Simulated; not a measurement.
# F4P2N2, RPBE: a self-consistent calculation at fixed positions

Program: an electronic-structure code (development build), plane waves with its own PAW datasets. The cell matches entry 4344111 of the Crystallography Open Database, at 1.045 times its volume per atom.

## Input

Lengths are in Å, energies in eV and positions fractional. Keys for the starting density, mixing and convergence are left out.

```yaml
crystal:
  lattice:
    - [4.409704, 2.730058, 0.0]
    - [4.409704, -2.730058, 0.0]
    - [0.0, 0.0, -4.932373]
  atoms:
    - { symbol: F, position: [0.424, 0.826, 0.932] }
    - { symbol: F, position: [0.576, 0.174, 0.432] }
    - { symbol: F, position: [0.174, 0.576, 0.932] }
    - { symbol: F, position: [0.826, 0.424, 0.432] }
    - { symbol: P, position: [0.129, 0.871, 0.0] }
    - { symbol: P, position: [0.871, 0.129, 0.5] }
    - { symbol: "N", position: [0.915, 0.085, 0.797] }
    - { symbol: "N", position: [0.085, 0.915, 0.297] }
kpoints:
  mp_grid: { grid: [4, 4, 4], shift: [0.5, 0.5, 0.5] }
magnetization:
  spin_polarized: false
scf:
  occupations: { method: fermi_dirac }
  lower_state_search: "off"
hamiltonian:
  pseudopotentials: { kind: paw }
  xc: rpbe
total_charge: 1
basis:
  ecutwfc: 420
```

## Result

- Free energy: -5532.9797 eV per cell, -691.6225 eV per atom (its zero depends on the PAW datasets)
- Energy extrapolated to zero smearing: -5532.9011 eV per cell
- Valence electrons: 47
- k-points at the start of the run: 12
- Spin: not polarised

Electrons near each atom are the smooth valence density's integral over a sphere (radii in Å: F 0.96, P 1.39, N 1.02). The spheres may overlap, only waves up to 11 Å⁻¹ are summed, and the values aren't ionic charges.

| Atom | Electrons |
|---|---|
| F 1 | 6.87 |
| F 2 | 6.87 |
| F 3 | 6.87 |
| F 4 | 6.87 |
| P 5 | 10.56 |
| P 6 | 10.56 |
| N 7 | 5.46 |
| N 8 | 5.46 |

Long-wave Fourier components of the smooth valence density, as its integral over the cell times exp(-iG·r), in electrons:

| h k l | d, Å | Re | Im |
|---|---|---|---|
| 0 1 0 | 4.642 | 5.92 | 0.00 |
| 1 0 0 | 4.642 | 5.92 | 0.00 |
| 1 1 0 | 4.410 | 13.8 | 0.00 |
| 1 0 1 | 3.381 | 2.72 | -15.6 |
| 1 0 -1 | 3.381 | -2.72 | -15.6 |
| 0 1 1 | 3.381 | -2.72 | 15.6 |
| 0 1 -1 | 3.381 | 2.72 | 15.6 |
| 1 -1 0 | 2.730 | -13.8 | 0.00 |
| 1 2 0 | 2.588 | 11.1 | 0.00 |
| 2 1 0 | 2.588 | 11.1 | 0.00 |
| 0 0 2 | 2.466 | 9.47 | 17.6 |
| 1 -1 1 | 2.389 | -9.09 | 9.46 |
| 1 -1 -1 | 2.389 | 9.09 | 9.46 |
| 0 2 0 | 2.321 | 2.72 | 0.00 |

This state isn't known to be the ground state.
